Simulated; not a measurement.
# Ru2Te3Se, PBE: a self-consistent calculation at fixed positions

Program: an electronic-structure code (development build), plane waves with its own PAW datasets. The cell is a crystal's, with a point defect. It was generated, and needn't be a real material.

## Input

Lengths are in Å, energies in eV and positions fractional. Keys for the starting density, mixing and convergence are left out.

```yaml
crystal:
  lattice:
    - [5.33222, -0.029313, -0.017795]
    - [-0.035477, 6.328451, 0.026546]
    - [-0.013492, 0.016629, 4.049956]
  atoms:
    - { symbol: Ru, position: [0.989445, 0.023391, 0.980748] }
    - { symbol: Ru, position: [0.499991, 0.48374, 0.48801] }
    - { symbol: Te, position: [0.221722, 0.364809, 0.028526] }
    - { symbol: Te, position: [0.790918, 0.638415, 0.991595] }
    - { symbol: Se, position: [0.723205, 0.122257, 0.506507] }
    - { symbol: Te, position: [0.26751, 0.854068, 0.514462] }
kpoints:
  mp_grid: { grid: [4, 3, 5], shift: [0.5, 0.0, 0.0] }
magnetization:
  spin_polarized: false
scf:
  occupations: { method: fermi_dirac, width: 0.0711 }
  lower_state_search: "off"
hamiltonian:
  pseudopotentials: { kind: paw }
  xc: pbe
total_charge: -1
basis:
  ecutwfc: 420
```

## Result

- Free energy: -38153.9384 eV per cell, -6358.9897 eV per atom (its zero depends on the PAW datasets)
- Energy extrapolated to zero smearing: -38153.9049 eV per cell
- Valence electrons: 97
- k-points at the start of the run: 30
- Spin: not polarised

Electrons near each atom are the smooth valence density's integral over a sphere (radii in Å: Ru 1.40, Te 1.40, Se 1.40). The spheres may overlap, only waves up to 11 Å⁻¹ are summed, and the values aren't ionic charges.

| Atom | Electrons |
|---|---|
| Ru 1 | 15.42 |
| Ru 2 | 15.37 |
| Te 3 | 14.38 |
| Te 4 | 14.26 |
| Se 5 | 15.11 |
| Te 6 | 14.21 |

Long-wave Fourier components of the smooth valence density, as its integral over the cell times exp(-iG·r), in electrons:

| h k l | d, Å | Re | Im |
|---|---|---|---|
| 0 1 0 | 6.328 | 0.66 | -2.39 |
| 1 0 0 | 5.332 | 1.85 | 1.31 |
| 1 -1 0 | 4.100 | 17.6 | 2.42 |
| 1 1 0 | 4.055 | 19.1 | 3.70 |
| 0 0 1 | 4.050 | -1.35 | 0.66 |
| 0 1 1 | 3.424 | -8.91 | 3.60 |
| 0 1 -1 | 3.398 | -4.72 | -4.17 |
| 1 0 -1 | 3.235 | 29.7 | -2.36 |
| 1 0 1 | 3.215 | 25.8 | 1.04 |
| 0 2 0 | 3.164 | 14.7 | -2.59 |
| 1 -1 -1 | 2.896 | 25.3 | 2.23 |
| 1 -1 1 | 2.866 | 28.1 | -0.53 |
| 1 1 1 | 2.866 | -26.6 | -1.32 |
| 1 1 -1 | 2.865 | -29.4 | -5.67 |

This state isn't known to be the ground state.
